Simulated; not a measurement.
# BaEu2CoO5, PBE: a self-consistent calculation at fixed positions

Program: an electronic-structure code (development build), plane waves with its own PAW datasets. The cell is a known structure type with other elements put in, then strained and with its atoms displaced. It was generated, and needn't be a real material.

## Input

Lengths are in Å, energies in eV and positions fractional. Keys for the starting density, mixing and convergence are left out.

```yaml
crystal:
  lattice:
    - [0.046972, 5.866657, -0.050054]
    - [3.903229, 0.030503, -0.000452]
    - [1.975785, 2.997794, -5.861162]
  atoms:
    - { symbol: Ba, position: [0.993639, 0.960244, 0.032267] }
    - { symbol: Eu, position: [0.701274, 0.171058, 0.620425] }
    - { symbol: Eu, position: [0.328214, 0.835551, 0.370643] }
    - { symbol: Co, position: [0.473863, 0.512434, 0.000514] }
    - { symbol: O, position: [0.125264, 0.369083, 0.299567] }
    - { symbol: O, position: [0.584694, 0.378595, 0.30329] }
    - { symbol: O, position: [0.90097, 0.625718, 0.690901] }
    - { symbol: O, position: [0.4228, 0.62085, 0.724398] }
    - { symbol: O, position: [0.509759, 0.039385, 0.975772] }
kpoints:
  mp_grid: { grid: [4, 5, 3], shift: [0.5, 0.0, 0.0] }
magnetization:
  spin_polarized: false
scf:
  occupations: { method: fermi_dirac }
  lower_state_search: "off"
hamiltonian:
  pseudopotentials: { kind: paw }
  xc: pbe
basis:
  ecutwfc: 420
```

## Result

- Free energy: -31441.7483 eV per cell, -3493.5276 eV per atom (its zero depends on the PAW datasets)
- Energy extrapolated to zero smearing: -31440.9738 eV per cell
- Valence electrons: 91
- k-points at the start of the run: 30
- Spin: not polarised

Electrons near each atom are the smooth valence density's integral over a sphere (radii in Å: Ba 1.40, Eu 1.40, Co 1.39, O 0.95). The spheres may overlap, only waves up to 11 Å⁻¹ are summed, and the values aren't ionic charges.

| Atom | Electrons |
|---|---|
| Ba 1 | 7.36 |
| Eu 2 | 14.95 |
| Eu 3 | 14.84 |
| Co 4 | 17.04 |
| O 5 | 5.62 |
| O 6 | 5.60 |
| O 7 | 5.57 |
| O 8 | 5.61 |
| O 9 | 5.77 |

Long-wave Fourier components of the smooth valence density, as its integral over the cell times exp(-iG·r), in electrons:

| h k l | d, Å | Re | Im |
|---|---|---|---|
| 0 0 1 | 5.835 | 1.47 | -1.04 |
| 1 0 1 | 5.277 | -26.2 | -3.68 |
| 1 0 0 | 5.205 | -25.6 | -1.35 |
| 0 1 1 | 3.701 | -7.48 | 1.14 |
| 0 1 0 | 3.701 | -7.44 | 0.67 |
| 1 1 1 | 3.273 | -5.99 | 3.79 |
| 1 0 2 | 3.268 | 8.61 | -6.28 |
| 1 -1 0 | 3.226 | -6.40 | 2.87 |
| 1 0 -1 | 3.217 | 6.12 | -3.10 |
| 2 0 1 | 2.933 | 20.9 | 3.05 |
| 0 0 2 | 2.918 | 5.01 | 0.89 |
| 1 1 2 | 2.866 | 24.7 | 1.43 |
| 1 1 0 | 2.843 | 21.8 | 2.39 |
| 1 -1 1 | 2.834 | 21.5 | 0.14 |

This state isn't known to be the ground state.
